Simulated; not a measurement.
# NiSnF6, PBE +U with spin-orbit coupling: a self-consistent calculation at fixed positions

Program: an electronic-structure code (development build), plane waves with its own PAW datasets. The cell matches entry 1537436 of the Crystallography Open Database, at 1.041 times its volume per atom.

## Input

Lengths are in Å, energies in eV and positions fractional. Keys for the starting density, mixing and convergence are left out.

```yaml
crystal:
  lattice:
    - [2.610397, -4.521337, 0.0]
    - [-2.610397, 1.507109, 4.648928]
    - [-2.610397, -4.521337, 0.0]
  atoms:
    - { symbol: Ni, position: [0.0, 0.5, 0.5], spin: 2, spin_axis: [-0.5, -0.86603, 0.0] }
    - { symbol: Sn, position: [0.0, 0.0, 0.0] }
    - { symbol: F, position: [0.44, 0.249, 0.579] }
    - { symbol: F, position: [0.828, 0.249, 0.981] }
    - { symbol: F, position: [0.23, 0.249, 0.191] }
    - { symbol: F, position: [0.56, 0.751, 0.421] }
    - { symbol: F, position: [0.172, 0.751, 0.019] }
    - { symbol: F, position: [0.77, 0.751, 0.809] }
kpoints:
  mp_grid: { grid: [5, 4, 4], shift: [0.0, 0.5, 0.5] }
magnetization:
  noncollinear: true
  spin_orbit: true
scf:
  occupations: { method: fermi_dirac }
hamiltonian:
  pseudopotentials: { kind: paw_fr }
  xc: pbe
  hubbard:
    sites: [{ species: Ni, l: d, u_eff: 6.26 }]
    projectors: all-electron-ortho-atomic
basis:
  ecutwfc: 420
```

## Result

- Free energy: -16714.5661 eV per cell, -2089.3208 eV per atom (its zero depends on the PAW datasets)
- Energy extrapolated to zero smearing: -16714.5661 eV per cell
- Valence electrons: 74
- k-points at the start of the run: 40
- Spin: spinor wavefunctions
- Total spin moment of the cell: about (-1.0, -1.7, 0.0) μB

Electrons near each atom are the smooth valence density's integral over a sphere (radii in Å: Ni 1.38, Sn 1.40, F 0.96). The spheres may overlap, only waves up to 11 Å⁻¹ are summed, and the values aren't ionic charges. The spin moments are the program's own, under a smooth weight round each atom that overlaps its neighbours', so an atom can show some of a neighbour's spin and they needn't add up to the total.

| Atom | Electrons | Spin moment (x, y, z), μB |
|---|---|---|
| Ni 1 | 16.35 | -0.89, -1.56, 0.00 |
| Sn 2 | 12.80 | 0.00, 0.00, 0.00 |
| F 3 | 6.69 | -0.01, -0.02, 0.00 |
| F 4 | 6.69 | -0.01, -0.02, 0.00 |
| F 5 | 6.69 | -0.01, -0.02, 0.00 |
| F 6 | 6.69 | -0.01, -0.02, 0.00 |
| F 7 | 6.69 | -0.01, -0.02, 0.00 |
| F 8 | 6.69 | -0.01, -0.02, 0.00 |

Eigenvalues of the Hubbard occupation matrices (spin and orbital together):

- Ni 1 3d: 0.06 0.06 1.00 1.00 1.00 1.00 1.00 1.00 1.00 1.00

Long-wave Fourier components of the smooth valence density, as its integral over the cell times exp(-iG·r), in electrons:

| h k l | d, Å | Re | Im |
|---|---|---|---|
| 0 1 0 | 4.649 | -4.64 | 0.00 |
| 0 0 1 | 4.301 | 1.03 | 0.00 |
| 1 -1 0 | 4.301 | 1.03 | 0.00 |
| 1 0 1 | 4.301 | 1.03 | 0.00 |
| 0 1 1 | 3.794 | 19.8 | 0.00 |
| 1 0 0 | 3.794 | 19.8 | 0.00 |
| 1 -1 1 | 3.794 | 19.8 | 0.00 |
| 1 1 1 | 2.761 | 23.8 | 0.00 |
| 0 1 -1 | 2.761 | 23.8 | 0.00 |
| 1 -2 0 | 2.761 | 23.8 | 0.00 |
| 1 -1 -1 | 2.610 | 6.19 | 0.00 |
| 1 0 2 | 2.610 | 6.19 | 0.00 |
| 2 -1 1 | 2.610 | 6.19 | 0.00 |
| 0 2 1 | 2.374 | -9.83 | 0.00 |

This state isn't known to be the ground state.
